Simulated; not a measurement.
# RbS, PBE with spin-orbit coupling: a self-consistent calculation at fixed positions

Program: an electronic-structure code (development build), plane waves with its own PAW datasets. The cell matches entry 9008025 of the Crystallography Open Database, at 0.986 times its volume per atom.

## Input

Lengths are in Å, energies in eV and positions fractional. Keys for the starting density, mixing and convergence are left out.

```yaml
crystal:
  lattice:
    - [4.51321117, 0.0, 0.0]
    - [1.59309187, 4.22268938, 0.0]
    - [1.59309187, 1.10167544, 4.07645297]
  atoms:
    - { symbol: Rb, position: [0.0, 0.0, 0.0] }
    - { symbol: S, position: [0.5, 0.5, 0.5] }
kpoints:
  mp_grid: { grid: [5, 5, 5], shift: [0.0, 0.0, 0.0] }
magnetization:
  noncollinear: true
  spin_orbit: true
scf:
  occupations: { method: fermi_dirac }
hamiltonian:
  pseudopotentials: { kind: paw_fr }
  xc: pbe
basis:
  ecutwfc: 420
```

## Result

- Free energy: -4170.6238 eV per cell, -2085.3119 eV per atom (its zero depends on the PAW datasets)
- Energy extrapolated to zero smearing: -4170.5395 eV per cell
- Valence electrons: 15
- k-points at the start of the run: 19
- Spin: spinor wavefunctions, with every site's spin moment under 0.01 μB

Electrons near each atom are the smooth valence density's integral over a sphere (radii in Å: Rb 1.40, S 1.32). The spheres may overlap, only waves up to 11 Å⁻¹ are summed, and the values aren't ionic charges.

| Atom | Electrons |
|---|---|
| Rb 1 | 7.46 |
| S 2 | 5.01 |

Long-wave Fourier components of the smooth valence density, as the integral over the cell of the density times exp(-iG·r), in electrons:

| h k l | d, Å | Re | Im |
|---|---|---|---|
| 0 0 1 | 4.077 | 1.74 | 0.00 |
| 0 1 0 | 4.077 | 1.74 | 0.00 |
| 1 0 0 | 4.077 | 1.74 | 0.00 |
| 1 1 1 | 3.403 | 1.66 | 0.00 |
| 0 1 1 | 3.353 | 7.88 | 0.00 |
| 1 1 0 | 3.353 | 7.88 | 0.00 |
| 1 0 1 | 3.353 | 7.88 | 0.00 |
| 1 -1 0 | 2.567 | 5.10 | 0.00 |
| 0 1 -1 | 2.567 | 5.10 | 0.00 |
| 1 0 -1 | 2.567 | 5.10 | 0.00 |
| 1 1 2 | 2.214 | 3.64 | 0.00 |
| 1 2 1 | 2.214 | 3.64 | 0.00 |
| 2 1 1 | 2.214 | 3.64 | 0.00 |
| 1 1 -1 | 2.172 | 1.30 | 0.00 |

A later search on this cell and these settings reached a state 43 meV per atom lower, so the state above isn't the ground state.
